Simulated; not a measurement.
# K4N4C4S4As, PBE: a self-consistent calculation at fixed positions

Program: an electronic-structure code (development build), plane waves with its own PAW datasets. The cell is a crystal's, with a point defect. It was generated, and needn't be a real material.

## Input

Lengths are in Å, energies in eV and positions fractional. Keys for the starting density, mixing and convergence are left out.

```yaml
crystal:
  lattice:
    - [7.223744, -0.040012, 0.0754]
    - [-0.045539, 7.810659, 0.097708]
    - [0.075117, 0.085527, 6.68686]
  atoms:
    - { symbol: K, position: [0.215109, 0.005384, 0.7547] }
    - { symbol: K, position: [0.798059, 0.512119, 0.241094] }
    - { symbol: K, position: [0.820387, 0.013954, 0.221874] }
    - { symbol: K, position: [0.206621, 0.509516, 0.757449] }
    - { symbol: "N", position: [0.083635, 0.238224, 0.440262] }
    - { symbol: "N", position: [0.925029, 0.23914, 0.887537] }
    - { symbol: "N", position: [0.089359, 0.768013, 0.099169] }
    - { symbol: "N", position: [0.918388, 0.743316, 0.633268] }
    - { symbol: C, position: [0.213984, 0.258252, 0.300553] }
    - { symbol: C, position: [0.792255, 0.233648, 0.779767] }
    - { symbol: C, position: [0.229073, 0.744075, 0.239776] }
    - { symbol: C, position: [0.783186, 0.765343, 0.719322] }
    - { symbol: S, position: [0.380853, 0.241383, 0.102141] }
    - { symbol: S, position: [0.612228, 0.267441, 0.58627] }
    - { symbol: S, position: [0.396086, 0.741721, 0.407969] }
    - { symbol: S, position: [0.618683, 0.753395, 0.922791] }
    - { symbol: As, position: [0.331808, 0.480404, 0.168585] }
kpoints:
  mp_grid: { grid: [3, 3, 3], shift: [0.5, 0.5, 0.5] }
magnetization:
  spin_polarized: false
scf:
  occupations: { method: fermi_dirac }
  lower_state_search: "off"
hamiltonian:
  pseudopotentials: { kind: paw }
  xc: pbe
basis:
  ecutwfc: 420
```

## Result

- Free energy: -17152.9659 eV per cell, -1008.9980 eV per atom (its zero depends on the PAW datasets)
- Energy extrapolated to zero smearing: -17152.8917 eV per cell
- Valence electrons: 111
- k-points at the start of the run: 14
- Spin: not polarised

Electrons near each atom are the smooth valence density's integral over a sphere (radii in Å: K 1.40, N 1.02, C 1.06, S 1.32, As 1.40). The spheres may overlap, only waves up to 11 Å⁻¹ are summed, and the values aren't ionic charges.

| Atom | Electrons |
|---|---|
| K 1 | 7.81 |
| K 2 | 7.82 |
| K 3 | 7.82 |
| K 4 | 7.84 |
| N 5 | 4.98 |
| N 6 | 5.19 |
| N 7 | 4.81 |
| N 8 | 5.37 |
| C 9 | 4.32 |
| C 10 | 4.41 |
| C 11 | 4.15 |
| C 12 | 4.79 |
| S 13 | 5.86 |
| S 14 | 5.27 |
| S 15 | 5.60 |
| S 16 | 5.41 |
| As 17 | 14.68 |

Long-wave Fourier components of the smooth valence density, as its integral over the cell times exp(-iG·r), in electrons:

| h k l | d, Å | Re | Im |
|---|---|---|---|
| 0 1 0 | 7.808 | -12.9 | -1.56 |
| 1 0 0 | 7.222 | 6.37 | -13.0 |
| 0 0 1 | 6.684 | 7.92 | -10.4 |
| 1 -1 0 | 5.333 | 9.90 | 11.1 |
| 1 1 0 | 5.271 | 6.43 | 10.8 |
| 0 1 1 | 5.143 | -5.10 | 12.8 |
| 0 1 -1 | 5.015 | -3.09 | -10.2 |
| 1 0 1 | 4.960 | -9.13 | 3.09 |
| 1 0 -1 | 4.853 | 4.41 | -9.82 |
| 1 1 1 | 4.207 | 11.2 | 1.36 |
| 1 -1 -1 | 4.171 | -3.97 | 11.7 |
| 1 -1 1 | 4.166 | 11.4 | -1.73 |
| 1 1 -1 | 4.074 | -6.51 | 12.4 |
| 0 2 0 | 3.904 | -5.61 | -0.76 |

This state isn't known to be the ground state.
